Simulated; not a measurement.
# YbSi12, r2SCAN +U: a self-consistent calculation at fixed positions

Program: an electronic-structure code (development build), plane waves with its own PAW datasets. The cell is a known structure type with other elements put in, at an estimated volume. It was generated, and needn't be a real material.

## Input

Lengths are in Å, energies in eV and positions fractional. Keys for the starting density, mixing and convergence are left out.

```yaml
crystal:
  lattice:
    - [0.0, 4.775952, 4.775952]
    - [4.775952, 0.0, 4.775952]
    - [4.775952, 4.775952, 0.0]
  atoms:
    - { symbol: Yb, position: [0.0, 0.0, 0.0] }
    - { symbol: Si, position: [0.5, 0.5, 0.83848] }
    - { symbol: Si, position: [0.83848, 0.16152, 0.5] }
    - { symbol: Si, position: [0.5, 0.5, 0.16152] }
    - { symbol: Si, position: [0.16152, 0.83848, 0.5] }
    - { symbol: Si, position: [0.83848, 0.5, 0.5] }
    - { symbol: Si, position: [0.5, 0.83848, 0.16152] }
    - { symbol: Si, position: [0.16152, 0.5, 0.5] }
    - { symbol: Si, position: [0.5, 0.16152, 0.83848] }
    - { symbol: Si, position: [0.83848, 0.5, 0.16152] }
    - { symbol: Si, position: [0.5, 0.83848, 0.5] }
    - { symbol: Si, position: [0.16152, 0.5, 0.83848] }
    - { symbol: Si, position: [0.5, 0.16152, 0.5] }
kpoints:
  mp_grid: { grid: [3, 3, 3], shift: [0.0, 0.0, 0.0] }
magnetization:
  spin_polarized: false
scf:
  occupations: { method: fermi_dirac, width: 0.0404 }
hamiltonian:
  pseudopotentials: { kind: paw }
  xc: r2scan
  hubbard:
    projectors: all-electron-ortho-atomic
    sites: [{ species: Yb, l: f, u_eff: 4.4 }]
basis:
  ecutwfc: 500
```

## Result

- Free energy: -21464.8793 eV per cell, -1651.1446 eV per atom (its zero depends on the PAW datasets)
- Energy extrapolated to zero smearing: -21464.8724 eV per cell
- Valence electrons: 72
- k-points at the start of the run: 4
- Spin: not polarised

Electrons near each atom are the smooth valence density's integral over a sphere (radii in Å: Yb 1.40, Si 1.40). The spheres may overlap, only waves up to 11 Å⁻¹ are summed, and the values aren't ionic charges.

| Atom | Electrons |
|---|---|
| Yb 1 | 21.96 |
| Si 2 | 4.06 |
| Si 3 | 4.06 |
| Si 4 | 4.06 |
| Si 5 | 4.06 |
| Si 6 | 4.06 |
| Si 7 | 4.06 |
| Si 8 | 4.06 |
| Si 9 | 4.06 |
| Si 10 | 4.06 |
| Si 11 | 4.06 |
| Si 12 | 4.06 |
| Si 13 | 4.06 |

Eigenvalues of the Hubbard occupation matrices (for one spin):

- Yb 1 4f: 1.00 1.00 1.00 1.00 1.00 1.00 1.00

Long-wave Fourier components of the smooth valence density, as its integral over the cell times exp(-iG·r), in electrons:

| h k l | d, Å | Re | Im |
|---|---|---|---|
| 0 0 1 | 5.515 | 13.0 | 0.00 |
| 0 1 0 | 5.515 | 13.0 | 0.00 |
| 1 0 0 | 5.515 | 13.0 | 0.00 |
| 1 1 1 | 5.515 | 13.0 | 0.00 |
| 0 1 1 | 4.776 | 19.5 | 0.00 |
| 1 0 1 | 4.776 | 19.5 | 0.00 |
| 1 1 0 | 4.776 | 19.5 | 0.00 |
| 0 1 -1 | 3.377 | 12.9 | 0.00 |
| 1 0 -1 | 3.377 | 12.9 | 0.00 |
| 1 1 2 | 3.377 | 12.9 | 0.00 |
| 1 2 1 | 3.377 | 12.9 | 0.00 |
| 1 -1 0 | 3.377 | 12.9 | 0.00 |
| 2 1 1 | 3.377 | 12.9 | 0.00 |
| 0 1 2 | 2.880 | 19.0 | 0.00 |

This state isn't known to be the ground state.
